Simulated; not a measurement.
# SrSn2Ag2, a composed functional: a self-consistent calculation at fixed positions

Program: an electronic-structure code (development build), plane waves with its own PAW datasets. The cell matches entry 7209363 of the Crystallography Open Database, at 1.021 times its volume per atom.

## Input

Lengths are in Å, energies in eV and positions fractional. Keys for the starting density, mixing and convergence are left out.

```yaml
crystal:
  lattice:
    - [0.0, 4.702648, 0.0]
    - [4.702648, 0.0, 0.0]
    - [2.351324, 2.351324, -5.906003]
  atoms:
    - { symbol: Sr, position: [0.0, 0.0, 0.0] }
    - { symbol: Sn, position: [0.381, 0.381, 0.238] }
    - { symbol: Sn, position: [0.619, 0.619, 0.762] }
    - { symbol: Ag, position: [0.75, 0.25, 0.5] }
    - { symbol: Ag, position: [0.25, 0.75, 0.5] }
kpoints:
  mp_grid: { grid: [3, 3, 2], shift: [0, 0, 0] }
magnetization:
  spin_polarized: false
scf:
  occupations: { method: fermi_dirac, width: 0.0164 }
hamiltonian:
  pseudopotentials: { kind: paw }
  xc:
    exchange: pbe
    correlation: pbe
    exx: { coeff: 0.282, omega: 0.32 }
basis:
  ecutwfc: 420
```

## Result

The hybrid ran on the mesh above. Its free energy and density were then corrected to a 4×4×3 mesh, by adding the change that a PBE run showed between the two meshes.

- Free energy: -30795.1234 eV per cell, -6159.0247 eV per atom (its zero depends on the PAW datasets)
- Valence electrons: 76
- k-points at the start of the run: 8
- Spin: not polarised

Electrons near each atom are the smooth valence density's integral over a sphere (radii in Å: Sr 1.40, Sn 1.40, Ag 1.40). The spheres may overlap, only waves up to 11 Å⁻¹ are summed, and the values aren't ionic charges.

| Atom | Electrons |
|---|---|
| Sr 1 | 7.96 |
| Sn 2 | 12.30 |
| Sn 3 | 12.30 |
| Ag 4 | 18.09 |
| Ag 5 | 18.09 |

Long-wave Fourier components of the smooth valence density, as its integral over the cell times exp(-iG·r), in electrons:

| h k l | d, Å | Re | Im |
|---|---|---|---|
| 0 0 1 | 5.906 | -24.3 | 0.00 |
| 0 1 0 | 4.369 | -8.99 | 0.00 |
| 0 1 1 | 4.369 | -8.99 | 0.00 |
| 1 0 0 | 4.369 | -8.99 | 0.00 |
| 1 0 1 | 4.369 | -8.99 | 0.00 |
| 1 1 1 | 3.325 | -4.33 | 0.00 |
| 1 -1 0 | 3.325 | -4.35 | 0.00 |
| 0 1 2 | 3.019 | 14.8 | 0.00 |
| 0 1 -1 | 3.019 | 14.8 | 0.00 |
| 1 0 2 | 3.019 | 14.8 | 0.00 |
| 1 0 -1 | 3.019 | 14.8 | 0.00 |
| 0 0 2 | 2.953 | 13.6 | 0.00 |
| 1 1 0 | 2.898 | 30.2 | 0.00 |
| 1 1 2 | 2.898 | 30.2 | 0.00 |

This state isn't known to be the ground state.
